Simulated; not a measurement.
# CaYC2I2, PBEsol: a self-consistent calculation at fixed positions

Program: an electronic-structure code (development build), plane waves with its own PAW datasets. The cell is a crystal's, with a point defect. It was generated, and needn't be a real material.

## Input

Lengths are in Å, energies in eV and positions fractional. Keys for the starting density, mixing and convergence are left out.

```yaml
crystal:
  lattice:
    - [0.004187, 3.718395, 0.075568]
    - [3.458456, -1.855312, -0.024901]
    - [0.484862, -0.20266, -10.109178]
  atoms:
    - { symbol: Ca, position: [0.164505, 0.282571, 0.865327] }
    - { symbol: "Y", position: [0.870986, 0.717752, 0.136713] }
    - { symbol: C, position: [0.424943, 0.826352, 0.967102] }
    - { symbol: C, position: [0.624873, 0.211996, 0.02437] }
    - { symbol: I, position: [0.160957, 0.377759, 0.333092] }
    - { symbol: I, position: [0.843284, 0.674918, 0.667325] }
kpoints:
  mp_grid: { grid: [6, 5, 2], shift: [0.5, 0.0, 0.0] }
magnetization:
  spin_polarized: false
scf:
  occupations: { method: fermi_dirac }
  lower_state_search: "off"
hamiltonian:
  pseudopotentials: { kind: paw }
  xc: pbesol
basis:
  ecutwfc: 420
```

## Result

- Free energy: -20949.6376 eV per cell, -3491.6063 eV per atom (its zero depends on the PAW datasets)
- Energy extrapolated to zero smearing: -20949.6111 eV per cell
- Valence electrons: 63
- k-points at the start of the run: 30
- Spin: not polarised

Electrons near each atom are the smooth valence density's integral over a sphere (radii in Å: Ca 1.40, Y 1.40, C 1.06, I 1.40). The spheres may overlap, only waves up to 11 Å⁻¹ are summed, and the values aren't ionic charges.

| Atom | Electrons |
|---|---|
| Ca 1 | 8.83 |
| Y 2 | 9.17 |
| C 3 | 3.91 |
| C 4 | 3.99 |
| I 5 | 15.20 |
| I 6 | 15.16 |

Long-wave Fourier components of the smooth valence density, as its integral over the cell times exp(-iG·r), in electrons:

| h k l | d, Å | Re | Im |
|---|---|---|---|
| 0 0 1 | 10.105 | 4.27 | -0.37 |
| 0 0 2 | 5.052 | -9.89 | 0.06 |
| 0 1 0 | 3.457 | -14.1 | 1.82 |
| 0 0 3 | 3.368 | 16.6 | 0.63 |
| 0 1 1 | 3.316 | -0.79 | 1.12 |
| 1 0 0 | 3.279 | 14.8 | -0.50 |
| 1 -1 0 | 3.268 | 11.1 | 0.64 |
| 0 1 -1 | 3.228 | 13.4 | -4.09 |
| 1 -1 -1 | 3.162 | -12.8 | -4.18 |
| 1 0 -1 | 3.132 | 2.94 | 0.64 |
| 1 0 1 | 3.106 | -12.9 | -0.63 |
| 1 -1 1 | 3.059 | 7.09 | 2.59 |
| 0 1 2 | 2.914 | 29.6 | -3.45 |
| 1 -1 -2 | 2.817 | 16.1 | 1.03 |

This state isn't known to be the ground state.
